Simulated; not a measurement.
# Ti2Fe2, a composed functional: a self-consistent calculation at fixed positions

Program: an electronic-structure code (development build), plane waves with its own PAW datasets. The cell is strained, with displaced atoms. It was generated, and needn't be a real material.

## Input

Lengths are in Å, energies in eV and positions fractional. Keys for the starting density, mixing and convergence are left out.

```yaml
crystal:
  lattice:
    - [2.998429, -0.007729, -3.052203]
    - [-0.028637, 2.938345, -0.020909]
    - [2.954754, -0.049546, 3.008528]
  atoms:
    - { symbol: Ti, position: [0.033211, 0.489856, 0.517409], spin: 1.0 }
    - { symbol: Ti, position: [0.491825, 0.489019, 0.00693], spin: 1.0 }
    - { symbol: Fe, position: [0.995195, 0.028423, 0.001171], spin: 4.0 }
    - { symbol: Fe, position: [0.481582, 0.971678, 0.490755], spin: 4.0 }
kpoints:
  mp_grid: { grid: [4, 6, 4], shift: [0, 0, 0] }
magnetization:
  spin_polarized: true
scf:
  occupations: { method: fermi_dirac }
hamiltonian:
  pseudopotentials: { kind: paw }
  xc:
    exchange: pbe
    correlation: pbe
    exx: { coeff: 0.14, omega: 0.292 }
basis:
  ecutwfc: 420
```

## Result

- Free energy: -13958.1756 eV per cell, -3489.5439 eV per atom (its zero depends on the PAW datasets)
- Energy extrapolated to zero smearing: -13958.1371 eV per cell
- Valence electrons: 56
- k-points at the start of the run: 52
- Spin: collinear
- Total spin moment of the cell: about 1.2 μB

Electrons near each atom are the smooth valence density's integral over a sphere (radii in Å: Ti 1.40, Fe 1.40). The spheres may overlap, only waves up to 11 Å⁻¹ are summed, and the values aren't ionic charges. The spin moments are the program's own, from other spheres that don't overlap.

| Atom | Electrons | Spin moment, μB |
|---|---|---|
| Ti 1 | 11.27 | -0.79 |
| Ti 2 | 11.24 | -0.83 |
| Fe 3 | 15.96 | 2.01 |
| Fe 4 | 16.02 | 1.92 |

Long-wave Fourier components of the smooth valence density, as its integral over the cell times exp(-iG·r), in electrons:

| h k l | d, Å | Re | Im |
|---|---|---|---|
| 1 0 0 | 4.278 | -0.10 | -3.55 |
| 0 0 1 | 4.215 | 0.06 | -0.28 |
| 1 0 -1 | 3.030 | 8.44 | 1.14 |
| 1 0 1 | 2.976 | 8.55 | 4.49 |
| 0 1 0 | 2.938 | 8.01 | -0.96 |
| 0 1 -1 | 2.437 | -0.13 | -2.55 |
| 1 -1 0 | 2.426 | 0.01 | 4.19 |
| 1 1 0 | 2.417 | 0.33 | -2.78 |
| 0 1 1 | 2.384 | 0.10 | -4.53 |
| 2 0 0 | 2.139 | 27.5 | 1.02 |
| 1 1 -1 | 2.124 | 27.6 | 1.48 |
| 1 -1 1 | 2.111 | 27.3 | -0.48 |
| 0 0 2 | 2.108 | 27.6 | -0.65 |
| 1 -1 -1 | 2.094 | 27.2 | 0.14 |

This state isn't known to be the ground state.
